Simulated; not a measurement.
# Ca3PN, r2SCAN: a self-consistent calculation at fixed positions

Program: an electronic-structure code (development build), plane waves with its own PAW datasets. The cell is a crystal's, with a point defect. It was generated, and needn't be a real material.

## Input

Lengths are in Å, energies in eV and positions fractional. Keys for the starting density, mixing and convergence are left out.

```yaml
crystal:
  lattice:
    - [4.617895, -0.187094, 0.003337]
    - [-0.187094, 4.87406, -0.008902]
    - [0.003337, -0.008902, 4.819719]
  atoms:
    - { symbol: Ca, position: [0.980046, 0.475567, 0.521595] }
    - { symbol: Ca, position: [0.513551, 0.005855, 0.480103] }
    - { symbol: Ca, position: [0.519995, 0.520423, 0.980777] }
    - { symbol: P, position: [0.495384, 0.476234, 0.474486] }
    - { symbol: "N", position: [0.002862, 0.03653, 0.96621] }
kpoints:
  mp_grid: { grid: [4, 4, 4], shift: [0.0, 0.5, 0.5] }
magnetization:
  spin_polarized: false
scf:
  occupations: { method: gaussian, width: 0.0546 }
  lower_state_search: "off"
hamiltonian:
  pseudopotentials: { kind: paw }
  xc: r2scan
basis:
  ecutwfc: 500
```

## Result

- Free energy: -6606.4695 eV per cell, -1321.2939 eV per atom (its zero depends on the PAW datasets)
- Energy extrapolated to zero smearing: -6606.4695 eV per cell
- Valence electrons: 40
- k-points at the start of the run: 32
- Spin: not polarised

Electrons near each atom are the smooth valence density's integral over a sphere (radii in Å: Ca 1.40, P 1.39, N 1.02). The spheres may overlap, only waves up to 11 Å⁻¹ are summed, and the values aren't ionic charges.

| Atom | Electrons |
|---|---|
| Ca 1 | 8.90 |
| Ca 2 | 8.73 |
| Ca 3 | 8.72 |
| P 4 | 5.43 |
| N 5 | 4.34 |

Long-wave Fourier components of the smooth valence density, as its integral over the cell times exp(-iG·r), in electrons:

| h k l | d, Å | Re | Im |
|---|---|---|---|
| 0 1 0 | 4.862 | -6.69 | -2.11 |
| 0 0 1 | 4.820 | -6.71 | 1.37 |
| 1 0 0 | 4.607 | -6.48 | 2.33 |
| 1 -1 0 | 3.484 | 0.28 | 0.97 |
| 0 1 -1 | 3.429 | -0.03 | 2.61 |
| 0 1 1 | 3.417 | 0.24 | 0.34 |
| 1 0 1 | 3.332 | 0.09 | 1.51 |
| 1 0 -1 | 3.328 | 0.34 | -2.56 |
| 1 1 0 | 3.220 | 0.01 | -2.90 |
| 1 -1 1 | 2.828 | 17.2 | 1.46 |
| 1 -1 -1 | 2.819 | 17.4 | -0.51 |
| 1 1 -1 | 2.679 | 15.6 | -2.38 |
| 1 1 1 | 2.676 | 16.8 | -0.49 |
| 0 2 0 | 2.431 | 16.8 | -0.88 |

This state isn't known to be the ground state.
